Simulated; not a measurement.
# Au2Si2Ce, r2SCAN: a self-consistent calculation at fixed positions

Program: an electronic-structure code (development build), plane waves with its own PAW datasets. The cell is disordered. It was generated, and needn't be a real material.

## Input

Lengths are in Å, energies in eV and positions fractional. Keys for the starting density, mixing and convergence are left out.

```yaml
crystal:
  lattice:
    - [4.42025, -0.585399, 0.660806]
    - [-0.112802, 4.413681, -0.817951]
    - [-0.459921, -0.265201, 4.983809]
  atoms:
    - { symbol: Au, position: [0.117578, 0.711279, 0.84722] }
    - { symbol: Au, position: [0.950001, 0.384948, 0.210521] }
    - { symbol: Si, position: [0.539803, 0.443656, 0.931011] }
    - { symbol: Si, position: [0.662216, 0.949212, 0.869627] }
    - { symbol: Ce, position: [0.375086, 0.03592, 0.403557] }
kpoints:
  mp_grid: { grid: [4, 4, 4], shift: [0.0, 0.5, 0.0] }
magnetization:
  spin_polarized: false
scf:
  occupations: { method: fermi_dirac }
  lower_state_search: standard
hamiltonian:
  pseudopotentials: { kind: paw }
  xc: r2scan
basis:
  ecutwfc: 500
```

## Result

- Free energy: -34195.2096 eV per cell, -6839.0419 eV per atom (its zero depends on the PAW datasets)
- Energy extrapolated to zero smearing: -34195.1287 eV per cell
- Valence electrons: 58
- k-points at the start of the run: 32
- Spin: not polarised

Electrons near each atom are the smooth valence density's integral over a sphere (radii in Å: Au 1.40, Si 1.40, Ce 1.40). The spheres may overlap, only waves up to 11 Å⁻¹ are summed, and the values aren't ionic charges.

| Atom | Electrons |
|---|---|
| Au 1 | 18.17 |
| Au 2 | 18.11 |
| Si 3 | 3.72 |
| Si 4 | 3.88 |
| Ce 5 | 9.40 |

Long-wave Fourier components of the smooth valence density, as the integral over the cell of the density times exp(-iG·r), in electrons:

| h k l | d, Å | Re | Im |
|---|---|---|---|
| 0 0 1 | 4.875 | 10.1 | -4.05 |
| 1 0 0 | 4.434 | 16.8 | -8.22 |
| 0 1 0 | 4.306 | -7.61 | 2.86 |
| 0 1 -1 | 3.659 | 10.9 | 1.92 |
| 1 -1 0 | 3.389 | -24.7 | -6.06 |
| 1 0 1 | 3.317 | 17.4 | -2.83 |
| 1 0 -1 | 3.244 | 1.93 | 3.09 |
| 1 -1 1 | 3.075 | 1.68 | 4.94 |
| 0 1 1 | 2.920 | -24.3 | 9.25 |
| 1 1 0 | 2.856 | -3.72 | -1.26 |
| 1 1 -1 | 2.623 | 21.6 | -5.78 |
| 1 -1 -1 | 2.561 | -11.8 | -2.97 |
| 0 0 2 | 2.438 | -10.3 | 7.67 |
| 0 1 -2 | 2.360 | 17.9 | -1.53 |

This state isn't known to be the ground state. Spin polarisation was switched off, and a magnetic state may lie much lower.
